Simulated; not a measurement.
# WC, PBE: a self-consistent calculation at fixed positions

Program: an electronic-structure code (development build), plane waves with its own PAW datasets. The cell is a known structure type with other elements put in, at an estimated volume. It was generated, and needn't be a real material.

## Input

Lengths are in Å, energies in eV and positions fractional. Keys for the starting density, mixing and convergence are left out.

```yaml
crystal:
  lattice:
    - [0.0, 2.177918, 2.177918]
    - [2.177918, 0.0, 2.177918]
    - [2.177918, 2.177918, 0.0]
  atoms:
    - { symbol: W, position: [0.0, 0.0, 0.0] }
    - { symbol: C, position: [0.5, 0.5, 0.5] }
kpoints:
  mp_grid: { grid: [7, 7, 7], shift: [0.0, 0.0, 0.0] }
magnetization:
  spin_polarized: false
scf:
  occupations: { method: fermi_dirac, width: 0.0623 }
  lower_state_search: "off"
hamiltonian:
  pseudopotentials: { kind: paw }
  xc: pbe
basis:
  ecutwfc: 420
```

## Result

- Free energy: -10635.1866 eV per cell, -5317.5933 eV per atom (its zero depends on the PAW datasets)
- Energy extrapolated to zero smearing: -10635.1819 eV per cell
- Valence electrons: 18
- k-points at the start of the run: 20
- Spin: not polarised

Electrons near each atom are the smooth valence density's integral over a sphere (radii in Å: W 1.40, C 1.06). The spheres may overlap, only waves up to 11 Å⁻¹ are summed, and the values aren't ionic charges.

| Atom | Electrons |
|---|---|
| W 1 | 12.90 |
| C 2 | 4.18 |

Long-wave Fourier components of the smooth valence density, as its integral over the cell times exp(-iG·r), in electrons:

| h k l | d, Å | Re | Im |
|---|---|---|---|
| 0 0 1 | 2.515 | 3.89 | 0.00 |
| 0 1 0 | 2.515 | 3.89 | 0.00 |
| 1 0 0 | 2.515 | 3.89 | 0.00 |
| 1 1 1 | 2.515 | 3.89 | 0.00 |
| 0 1 1 | 2.178 | 6.08 | 0.00 |
| 1 0 1 | 2.178 | 6.08 | 0.00 |
| 1 1 0 | 2.178 | 6.08 | 0.00 |
| 0 1 -1 | 1.540 | 2.51 | 0.00 |
| 1 0 -1 | 1.540 | 2.51 | 0.00 |
| 1 1 2 | 1.540 | 2.51 | 0.00 |
| 1 2 1 | 1.540 | 2.51 | 0.00 |
| 1 -1 0 | 1.540 | 2.51 | 0.00 |
| 2 1 1 | 1.540 | 2.51 | 0.00 |
| 1 1 -1 | 1.313 | 0.85 | 0.00 |

This state isn't known to be the ground state.
